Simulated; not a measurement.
# Pt4Si4Ce2, PBE +U: a self-consistent calculation at fixed positions

Program: an electronic-structure code (development build), plane waves with its own PAW datasets. The cell is a known structure type with other elements put in, at an estimated volume. It was generated, and needn't be a real material.

## Input

Lengths are in Å, energies in eV and positions fractional. Keys for the starting density, mixing and convergence are left out.

```yaml
crystal:
  lattice:
    - [4.29113195, 0.0, 5.82079499]
    - [0.0, 4.29113195, 0.0]
    - [4.29113195, 0.0, -5.82079499]
  atoms:
    - { symbol: Pt, position: [0.25, 0.5, 0.75], spin: 0.0 }
    - { symbol: Pt, position: [0.75, 0.5, 0.25], spin: 0.0 }
    - { symbol: Pt, position: [0.0, 0.0, 0.5], spin: 0.0 }
    - { symbol: Pt, position: [0.5, 0.0, 0.0], spin: 0.0 }
    - { symbol: Si, position: [0.37, 0.5, 0.13], spin: 0.0 }
    - { symbol: Si, position: [0.87, 0.5, 0.63], spin: 0.0 }
    - { symbol: Si, position: [0.13, 0.5, 0.37], spin: 0.0 }
    - { symbol: Si, position: [0.63, 0.5, 0.87], spin: 0.0 }
    - { symbol: Ce, position: [0.0, 0.0, 0.0], spin: 1.0 }
    - { symbol: Ce, position: [0.5, 0.0, 0.5], spin: -1.0 }
kpoints:
  mp_grid: { grid: [3, 4, 3], shift: [0.5, 0.0, 0.5] }
magnetization:
  spin_polarized: true
scf:
  occupations: { method: fermi_dirac }
hamiltonian:
  pseudopotentials: { kind: paw }
  xc: pbe
  hubbard:
    projectors: all-electron-ortho-atomic
    sites: [{ species: Ce, l: f, u_eff: 4.15 }]
basis:
  ecutwfc: 420
```

## Result

- Free energy: -65792.5885 eV per cell, -6579.2588 eV per atom (its zero depends on the PAW datasets)
- Energy extrapolated to zero smearing: -65792.4692 eV per cell
- Valence electrons: 112
- k-points at the start of the run: 12
- Spin: collinear
- Total spin moment of the cell: about 0.0 μB

Electrons near each atom are the smooth valence density's integral over a sphere (radii in Å: Pt 1.40, Si 1.40, Ce 1.40). The spheres may overlap, only waves up to 11 Å⁻¹ are summed, and the values aren't ionic charges. The spin moments are the program's own, from other spheres that don't overlap.

| Atom | Electrons | Spin moment, μB |
|---|---|---|
| Pt 1 | 16.87 | 0.00 |
| Pt 2 | 16.87 | 0.00 |
| Pt 3 | 16.88 | 0.00 |
| Pt 4 | 16.88 | 0.00 |
| Si 5 | 3.28 | 0.00 |
| Si 6 | 3.28 | 0.00 |
| Si 7 | 3.28 | 0.00 |
| Si 8 | 3.28 | 0.00 |
| Ce 9 | 9.17 | 1.00 |
| Ce 10 | 9.17 | -1.00 |

Long-wave Fourier components of the smooth valence density, as its integral over the cell times exp(-iG·r), in electrons:

| h k l | d, Å | Re | Im |
|---|---|---|---|
| 1 0 -1 | 5.821 | -43.9 | 0.00 |
| 0 1 0 | 4.291 | 5.90 | 0.00 |
| 1 0 1 | 4.291 | 5.90 | 0.00 |
| 0 0 2 | 3.454 | 10.6 | 0.00 |
| 1 1 -1 | 3.454 | 10.6 | 0.00 |
| 1 -1 -1 | 3.454 | 10.6 | 0.00 |
| 2 0 0 | 3.454 | 10.6 | 0.00 |
| 1 1 1 | 3.034 | -30.5 | 0.00 |
| 1 -1 1 | 3.034 | -30.5 | 0.00 |
| 2 0 -2 | 2.910 | 46.8 | 0.00 |
| 0 1 2 | 2.691 | 46.3 | 0.00 |
| 0 1 -2 | 2.691 | 46.3 | 0.00 |
| 2 1 0 | 2.691 | 46.3 | 0.00 |
| 2 -1 0 | 2.691 | 46.3 | 0.00 |

This state isn't known to be the ground state. An open f shell has many self-consistent states, and a run often ends in a higher one.
